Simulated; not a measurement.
# W2Tl2O8, a composed functional: a self-consistent calculation at fixed positions

Program: an electronic-structure code (development build), plane waves with its own PAW datasets. The cell is a known structure type with other elements put in, at an estimated volume. It was generated, and needn't be a real material.

## Input

Lengths are in Å, energies in eV and positions fractional. Keys for the starting density, mixing and convergence are left out.

```yaml
crystal:
  lattice:
    - [0.0, 6.18349962, 0.0]
    - [5.85580588, -3.0917493, 0.0]
    - [2.08646771, 0.0, -4.86762994]
  atoms:
    - { symbol: W, position: [0.1868, 0.0, 0.75] }
    - { symbol: W, position: [0.8132, 0.0, 0.25] }
    - { symbol: Tl, position: [0.5, 0.5, 0.0] }
    - { symbol: Tl, position: [0.0, 0.5, 0.5] }
    - { symbol: O, position: [0.1884, 0.1932, 0.9709] }
    - { symbol: O, position: [0.9952, 0.8068, 0.5291] }
    - { symbol: O, position: [0.8116, 0.8068, 0.0291] }
    - { symbol: O, position: [0.0048, 0.1932, 0.4709] }
    - { symbol: O, position: [0.4811, 0.2302, 0.5277] }
    - { symbol: O, position: [0.2509, 0.7698, 0.9723] }
    - { symbol: O, position: [0.5189, 0.7698, 0.4723] }
    - { symbol: O, position: [0.7491, 0.2302, 0.0277] }
kpoints:
  mp_grid: { grid: [4, 4, 4], shift: [0.0, 0.0, 0.5] }
magnetization:
  spin_polarized: false
scf:
  occupations: { method: gaussian, width: 0.1662 }
  lower_state_search: "off"
hamiltonian:
  pseudopotentials: { kind: paw }
  xc: { exchange: { b88: 0.8, slater: 0.2 }, correlation: lda }
basis:
  ecutwfc: 420
```

## Result

- Free energy: -48433.1128 eV per cell, -4036.0927 eV per atom (its zero depends on the PAW datasets)
- Energy extrapolated to zero smearing: -48433.0923 eV per cell
- Valence electrons: 102
- k-points at the start of the run: 20
- Spin: not polarised

Electrons near each atom are the smooth valence density's integral over a sphere (radii in Å: W 1.40, Tl 1.40, O 0.95). The spheres may overlap, only waves up to 11 Å⁻¹ are summed, and the values aren't ionic charges.

| Atom | Electrons |
|---|---|
| W 1 | 13.28 |
| W 2 | 13.28 |
| Tl 3 | 11.28 |
| Tl 4 | 11.28 |
| O 5 | 5.72 |
| O 6 | 5.72 |
| O 7 | 5.72 |
| O 8 | 5.72 |
| O 9 | 5.71 |
| O 10 | 5.71 |
| O 11 | 5.71 |
| O 12 | 5.71 |

Long-wave Fourier components of the smooth valence density, as its integral over the cell times exp(-iG·r), in electrons:

| h k l | d, Å | Re | Im |
|---|---|---|---|
| 0 1 0 | 5.382 | 11.7 | 0.00 |
| 1 -1 0 | 5.362 | 12.5 | 0.00 |
| 1 0 0 | 5.362 | 12.5 | 0.00 |
| 1 -1 -1 | 4.018 | -6.79 | 0.00 |
| 1 0 1 | 4.018 | 6.79 | 0.00 |
| 1 0 -1 | 3.296 | -29.4 | 0.00 |
| 1 -1 1 | 3.296 | 29.4 | 0.00 |
| 1 1 1 | 3.148 | 28.1 | 0.00 |
| 1 -2 -1 | 3.148 | -28.1 | 0.00 |
| 1 1 0 | 3.103 | 8.68 | 0.00 |
| 1 -2 0 | 3.103 | 8.68 | 0.00 |
| 2 -1 0 | 3.092 | -19.3 | 0.00 |
| 0 2 0 | 2.691 | -3.80 | 0.00 |
| 2 -2 0 | 2.681 | 5.49 | 0.00 |

This state isn't known to be the ground state.
